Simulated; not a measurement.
# Cu5Y, PBE: a self-consistent calculation at fixed positions

Program: an electronic-structure code (development build), plane waves with its own PAW datasets. The cell is a slab in vacuum. It was generated, and needn't be a real material.

## Input

Lengths are in Å, energies in eV and positions fractional. Keys for the starting density, mixing and convergence are left out.

```yaml
crystal:
  lattice:
    - [5.37301, 0.0, 0.0]
    - [-2.70241, 6.2234, 0.0]
    - [0.0, 0.0, 14.599394]
  atoms:
    - { symbol: Cu, position: [0.78501, 0.497775, 0.049468] }
    - { symbol: Cu, position: [0.571948, 0.09924, 0.204766] }
    - { symbol: "Y", position: [0.107381, 0.23056, 0.126038] }
    - { symbol: Cu, position: [0.098996, 0.805985, 0.119079] }
    - { symbol: Cu, position: [0.487644, 0.031139, 0.031932] }
    - { symbol: Cu, position: [0.597014, 0.730563, 0.146994] }
kpoints:
  mp_grid: { grid: [4, 3, 1], shift: [0.0, 0.0, 0.0] }
magnetization:
  spin_polarized: false
scf:
  occupations: { method: fermi_dirac, width: 0.024 }
  lower_state_search: "off"
hamiltonian:
  pseudopotentials: { kind: paw }
  xc: pbe
basis:
  ecutwfc: 420
```

## Result

- Free energy: -36968.7081 eV per cell, -6161.4514 eV per atom (its zero depends on the PAW datasets)
- Energy extrapolated to zero smearing: -36968.7022 eV per cell
- Valence electrons: 106
- k-points at the start of the run: 7
- Spin: not polarised

Electrons near each atom are the smooth valence density's integral over a sphere (radii in Å: Cu 1.40, Y 1.40). The spheres may overlap, only waves up to 11 Å⁻¹ are summed, and the values aren't ionic charges.

| Atom | Electrons |
|---|---|
| Cu 1 | 18.18 |
| Cu 2 | 18.21 |
| Y 3 | 8.62 |
| Cu 4 | 18.38 |
| Cu 5 | 18.19 |
| Cu 6 | 18.19 |

Long-wave Fourier components of the smooth valence density, as its integral over the cell times exp(-iG·r), in electrons:

| h k l | d, Å | Re | Im |
|---|---|---|---|
| 0 0 1 | 14.599 | 73.9 | -62.7 |
| 0 0 2 | 7.300 | 12.4 | -71.9 |
| 0 1 0 | 6.223 | 19.1 | 11.6 |
| 0 1 1 | 5.725 | 16.6 | -4.66 |
| 0 1 -1 | 5.725 | -0.54 | 25.1 |
| 1 -1 0 | 4.938 | -24.8 | -22.6 |
| 1 0 0 | 4.928 | -22.7 | 17.9 |
| 0 0 3 | 4.867 | -20.8 | -37.1 |
| 0 1 2 | 4.736 | 8.56 | -7.05 |
| 0 1 -2 | 4.736 | -26.7 | 10.6 |
| 1 -1 1 | 4.677 | -23.1 | -10.9 |
| 1 -1 -1 | 4.677 | -10.9 | -32.3 |
| 1 0 1 | 4.670 | -1.75 | 26.1 |
| 1 0 -1 | 4.670 | -21.1 | -2.53 |

This state isn't known to be the ground state.
